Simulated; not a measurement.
# CsHgCl3, a composed functional: a self-consistent calculation at fixed positions

Program: an electronic-structure code (development build), plane waves with its own PAW datasets. The cell is a known structure type with other elements put in, at an estimated volume. It was generated, and needn't be a real material.

## Input

Lengths are in Å, energies in eV and positions fractional. Keys for the starting density, mixing and convergence are left out.

```yaml
crystal:
  lattice:
    - [5.20565, 0.0, 0.0]
    - [0.0, 5.20565, 0.0]
    - [0.0, 0.0, 5.20565]
  atoms:
    - { symbol: Cs, position: [0.0, 0.0, 0.0] }
    - { symbol: Hg, position: [0.5, 0.5, 0.5] }
    - { symbol: Cl, position: [0.0, 0.5, 0.5] }
    - { symbol: Cl, position: [0.5, 0.0, 0.5] }
    - { symbol: Cl, position: [0.5, 0.5, 0.0] }
kpoints:
  mp_grid: { grid: [4, 4, 4], shift: [0.0, 0.0, 0.0] }
magnetization:
  spin_polarized: false
scf:
  occupations: { method: fermi_dirac }
  lower_state_search: "off"
hamiltonian:
  pseudopotentials: { kind: paw }
  xc: { exchange: r2scan, correlation: pbe }
basis:
  ecutwfc: 500
```

## Result

- Free energy: -22769.6510 eV per cell, -4553.9302 eV per atom (its zero depends on the PAW datasets)
- Energy extrapolated to zero smearing: -22769.6463 eV per cell
- Valence electrons: 50
- k-points at the start of the run: 10
- Spin: not polarised

Electrons near each atom are the smooth valence density's integral over a sphere (radii in Å: Cs 1.40, Hg 1.40, Cl 1.28). The spheres may overlap, only waves up to 11 Å⁻¹ are summed, and the values aren't ionic charges.

| Atom | Electrons |
|---|---|
| Cs 1 | 6.69 |
| Hg 2 | 18.46 |
| Cl 3 | 6.27 |
| Cl 4 | 6.27 |
| Cl 5 | 6.27 |

Long-wave Fourier components of the smooth valence density, as its integral over the cell times exp(-iG·r), in electrons:

| h k l | d, Å | Re | Im |
|---|---|---|---|
| 0 0 1 | 5.206 | -16.4 | 0.00 |
| 0 1 0 | 5.206 | -16.4 | 0.00 |
| 1 0 0 | 5.206 | -16.4 | 0.00 |
| 0 1 1 | 3.681 | 14.0 | 0.00 |
| 0 1 -1 | 3.681 | 14.0 | 0.00 |
| 1 0 1 | 3.681 | 14.0 | 0.00 |
| 1 0 -1 | 3.681 | 14.0 | 0.00 |
| 1 1 0 | 3.681 | 14.0 | 0.00 |
| 1 -1 0 | 3.681 | 14.0 | 0.00 |
| 1 1 1 | 3.006 | 1.11 | 0.00 |
| 1 1 -1 | 3.006 | 1.11 | 0.00 |
| 1 -1 1 | 3.006 | 1.11 | 0.00 |
| 1 -1 -1 | 3.006 | 1.11 | 0.00 |
| 0 0 2 | 2.603 | 21.4 | 0.00 |

This state isn't known to be the ground state.
